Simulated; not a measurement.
# Si8La8, BLYP: a self-consistent calculation at fixed positions

Program: an electronic-structure code (development build), plane waves with its own PAW datasets. The cell is a slab in vacuum. It was generated, and needn't be a real material.

## Input

Lengths are in Å, energies in eV and positions fractional. Keys for the starting density, mixing and convergence are left out.

```yaml
crystal:
  lattice:
    - [11.115862, 0.0, 0.0]
    - [-0.668143, 7.416347, 0.0]
    - [0.0, 0.0, 21.88366654]
  atoms:
    - { symbol: Si, position: [0.304448, 0.642561, 0.54613515] }
    - { symbol: Si, position: [0.3849, 0.38189, 0.47243746] }
    - { symbol: Si, position: [0.821746, 0.952269, 0.44048898] }
    - { symbol: Si, position: [0.78478, 0.199024, 0.52577833] }
    - { symbol: Si, position: [0.401523, 0.710828, 0.43872022] }
    - { symbol: Si, position: [0.1792, 0.554804, 0.4488536] }
    - { symbol: Si, position: [0.759967, 0.859752, 0.56209158] }
    - { symbol: Si, position: [0.967421, 0.032303, 0.54341817] }
    - { symbol: La, position: [0.510424, 0.970707, 0.58919278] }
    - { symbol: La, position: [0.189132, 0.993177, 0.45363569] }
    - { symbol: La, position: [0.66207, 0.53505, 0.4071474] }
    - { symbol: La, position: [0.952269, 0.517828, 0.54622318] }
    - { symbol: La, position: [0.22213, 0.332401, 0.61158246] }
    - { symbol: La, position: [0.589134, 0.461425, 0.56960476] }
    - { symbol: La, position: [0.983253, 0.274751, 0.38841754] }
    - { symbol: La, position: [0.636558, 0.096481, 0.43003571] }
kpoints:
  mp_grid: { grid: [2, 3, 1], shift: [0.5, 0.0, 0.0] }
magnetization:
  spin_polarized: false
scf:
  occupations: { method: fermi_dirac, width: 0.1329 }
  lower_state_search: "off"
hamiltonian:
  pseudopotentials: { kind: paw }
  xc: blyp
efield:
  axis: 3
  dipole_correction: true
basis:
  ecutwfc: 420
```

## Result

- Free energy: -55263.0210 eV per cell, -3453.9388 eV per atom (its zero depends on the PAW datasets)
- Energy extrapolated to zero smearing: -55262.2975 eV per cell
- Valence electrons: 120
- k-points at the start of the run: 3
- Spin: not polarised

Electrons near each atom are the smooth valence density's integral over a sphere (radii in Å: Si 1.40, La 1.40). The spheres may overlap, only waves up to 11 Å⁻¹ are summed, and the values aren't ionic charges.

| Atom | Electrons |
|---|---|
| Si 1 | 3.22 |
| Si 2 | 3.09 |
| Si 3 | 3.39 |
| Si 4 | 3.38 |
| Si 5 | 3.10 |
| Si 6 | 3.12 |
| Si 7 | 3.11 |
| Si 8 | 3.11 |
| La 9 | 8.18 |
| La 10 | 8.15 |
| La 11 | 8.19 |
| La 12 | 8.18 |
| La 13 | 8.20 |
| La 14 | 8.20 |
| La 15 | 8.19 |
| La 16 | 8.49 |

Long-wave Fourier components of the smooth valence density, as its integral over the cell times exp(-iG·r), in electrons:

| h k l | d, Å | Re | Im |
|---|---|---|---|
| 0 0 1 | 21.884 | -105 | -0.77 |
| 1 0 0 | 11.071 | -4.50 | 7.06 |
| 0 0 2 | 10.942 | 65.6 | 1.10 |
| 1 0 1 | 9.879 | 10.3 | -11.8 |
| 1 0 -1 | 9.879 | -2.49 | -1.04 |
| 1 0 2 | 7.782 | -10.2 | 11.7 |
| 1 0 -2 | 7.782 | 5.97 | -2.83 |
| 0 1 0 | 7.416 | -5.89 | -14.6 |
| 0 0 3 | 7.295 | -20.9 | -0.81 |
| 0 1 1 | 7.024 | 3.02 | 8.42 |
| 0 1 -1 | 7.024 | 5.83 | 13.7 |
| 1 -1 0 | 6.434 | -2.39 | 8.78 |
| 1 -1 1 | 6.173 | 2.94 | -4.62 |
| 1 -1 -1 | 6.173 | 2.70 | -7.88 |

This state isn't known to be the ground state.
